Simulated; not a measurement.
# Ca2Ru, LDA with spin-orbit coupling: a self-consistent calculation at fixed positions

Program: an electronic-structure code (development build), plane waves with its own PAW datasets. The cell is a known structure type with other elements put in, at an estimated volume. It was generated, and needn't be a real material.

## Input

Lengths are in Å, energies in eV and positions fractional. Keys for the starting density, mixing and convergence are left out.

```yaml
crystal:
  lattice:
    - [1.889616, 3.27291, 0.0]
    - [-1.889616, 3.27291, 0.0]
    - [-1.889616, 1.090966, 6.589247]
  atoms:
    - { symbol: Ca, position: [0.26631, 0.46738, 0.79893] }
    - { symbol: Ca, position: [0.73369, 0.53262, 0.20107] }
    - { symbol: Ru, position: [0.0, 0.0, 0.9999] }
kpoints:
  mp_grid: { grid: [6, 6, 3], shift: [0.0, 0.5, 0.5] }
magnetization:
  noncollinear: true
  spin_orbit: true
scf:
  occupations: { method: fermi_dirac }
hamiltonian:
  pseudopotentials: { kind: paw_fr }
  xc: lda
basis:
  ecutwfc: 420
```

## Result

- Free energy: -9303.1109 eV per cell, -3101.0370 eV per atom (its zero depends on the PAW datasets)
- Energy extrapolated to zero smearing: -9303.0807 eV per cell
- Valence electrons: 36
- k-points at the start of the run: 108 (the crystal's symmetry wasn't imposed)
- Spin: spinor wavefunctions, with every site's spin moment under 0.01 μB

Electrons near each atom are the smooth valence density's integral over a sphere (radii in Å: Ca 1.40, Ru 1.40). The spheres may overlap, only waves up to 11 Å⁻¹ are summed, and the values aren't ionic charges.

| Atom | Electrons |
|---|---|
| Ca 1 | 8.88 |
| Ca 2 | 8.88 |
| Ru 3 | 15.44 |

Long-wave Fourier components of the smooth valence density, as its integral over the cell times exp(-iG·r), in electrons:

| h k l | d, Å | Re | Im |
|---|---|---|---|
| 0 0 1 | 6.589 | 19.8 | 0.01 |
| 0 0 2 | 3.295 | 0.57 | 0.01 |
| 0 1 1 | 3.229 | 9.18 | 0.01 |
| 1 0 0 | 3.229 | 9.19 | 0.00 |
| 1 1 0 | 3.229 | 9.19 | 0.00 |
| 0 1 0 | 3.107 | -1.28 | 0.00 |
| 1 0 -1 | 3.107 | -1.27 | -0.01 |
| 1 1 1 | 3.107 | -1.27 | 0.01 |
| 1 1 -1 | 2.729 | 18.4 | -0.01 |
| 0 1 2 | 2.729 | 18.4 | 0.01 |
| 1 0 1 | 2.729 | 18.4 | 0.01 |
| 0 1 -1 | 2.521 | 3.39 | -0.01 |
| 1 0 -2 | 2.521 | 3.39 | -0.01 |
| 1 1 2 | 2.521 | 3.39 | 0.01 |

This state isn't known to be the ground state.
